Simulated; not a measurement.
# Pd5FY2, a composed functional: a self-consistent calculation at fixed positions

Program: an electronic-structure code (development build), plane waves with its own PAW datasets. The cell is a crystal's, with a point defect. It was generated, and needn't be a real material.

## Input

Lengths are in Å, energies in eV and positions fractional. Keys for the starting density, mixing and convergence are left out.

```yaml
crystal:
  lattice:
    - [4.050194, 0.012867, -4.066387]
    - [0.011221, 4.053845, -0.001646]
    - [4.048931, 0.009575, 4.065124]
  atoms:
    - { symbol: Pd, position: [0.264357, 0.505054, 0.795449] }
    - { symbol: Pd, position: [0.761805, 0.516798, 0.217019] }
    - { symbol: Pd, position: [0.022421, 0.033269, 0.503729] }
    - { symbol: Pd, position: [0.494177, 0.974536, 0.96369] }
    - { symbol: F, position: [0.278412, 0.552455, 0.261633] }
    - { symbol: Pd, position: [0.709187, 0.471849, 0.760282] }
    - { symbol: "Y", position: [0.996474, 0.989734, 0.982819] }
    - { symbol: "Y", position: [0.49835, 0.956589, 0.483157] }
kpoints:
  mp_grid: { grid: [3, 5, 3], shift: [0.5, 0.0, 0.5] }
magnetization:
  spin_polarized: false
scf:
  occupations: { method: methfessel_paxton, width: 0.0244 }
  lower_state_search: "off"
hamiltonian:
  pseudopotentials: { kind: paw }
  xc:
    exchange: { pbe: { weight: 1.0, kappa: 0.537, mu: 0.1166 } }
    correlation: lda
basis:
  ecutwfc: 420
```

## Result

- Free energy: -43170.3270 eV per cell, -5396.2909 eV per atom (its zero depends on the PAW datasets)
- Energy extrapolated to zero smearing: -43170.3269 eV per cell
- Valence electrons: 119
- k-points at the start of the run: 23
- Spin: not polarised

Electrons near each atom are the smooth valence density's integral over a sphere (radii in Å: Pd 1.40, F 0.96, Y 1.40). The spheres may overlap, only waves up to 11 Å⁻¹ are summed, and the values aren't ionic charges.

| Atom | Electrons |
|---|---|
| Pd 1 | 17.50 |
| Pd 2 | 17.37 |
| Pd 3 | 17.28 |
| Pd 4 | 17.55 |
| F 5 | 6.64 |
| Pd 6 | 17.52 |
| Y 7 | 9.09 |
| Y 8 | 8.99 |

Long-wave Fourier components of the smooth valence density, as its integral over the cell times exp(-iG·r), in electrons:

| h k l | d, Å | Re | Im |
|---|---|---|---|
| 1 0 0 | 5.739 | -5.53 | 6.23 |
| 0 0 1 | 5.737 | 7.86 | 13.0 |
| 1 0 -1 | 4.066 | -21.9 | 8.06 |
| 0 1 0 | 4.054 | -6.47 | 3.14 |
| 1 0 1 | 4.050 | -6.30 | -4.08 |
| 1 1 0 | 3.318 | 7.02 | -14.1 |
| 0 1 1 | 3.316 | -1.77 | -0.05 |
| 0 1 -1 | 3.306 | -11.2 | 6.92 |
| 1 -1 0 | 3.304 | 1.53 | -3.12 |
| 1 1 1 | 2.873 | -17.8 | 7.64 |
| 1 1 -1 | 2.872 | -5.32 | -0.80 |
| 2 0 0 | 2.870 | -5.05 | -1.94 |
| 1 -1 -1 | 2.869 | -6.56 | -1.94 |
| 0 0 2 | 2.869 | -5.15 | 10.3 |

This state isn't known to be the ground state.
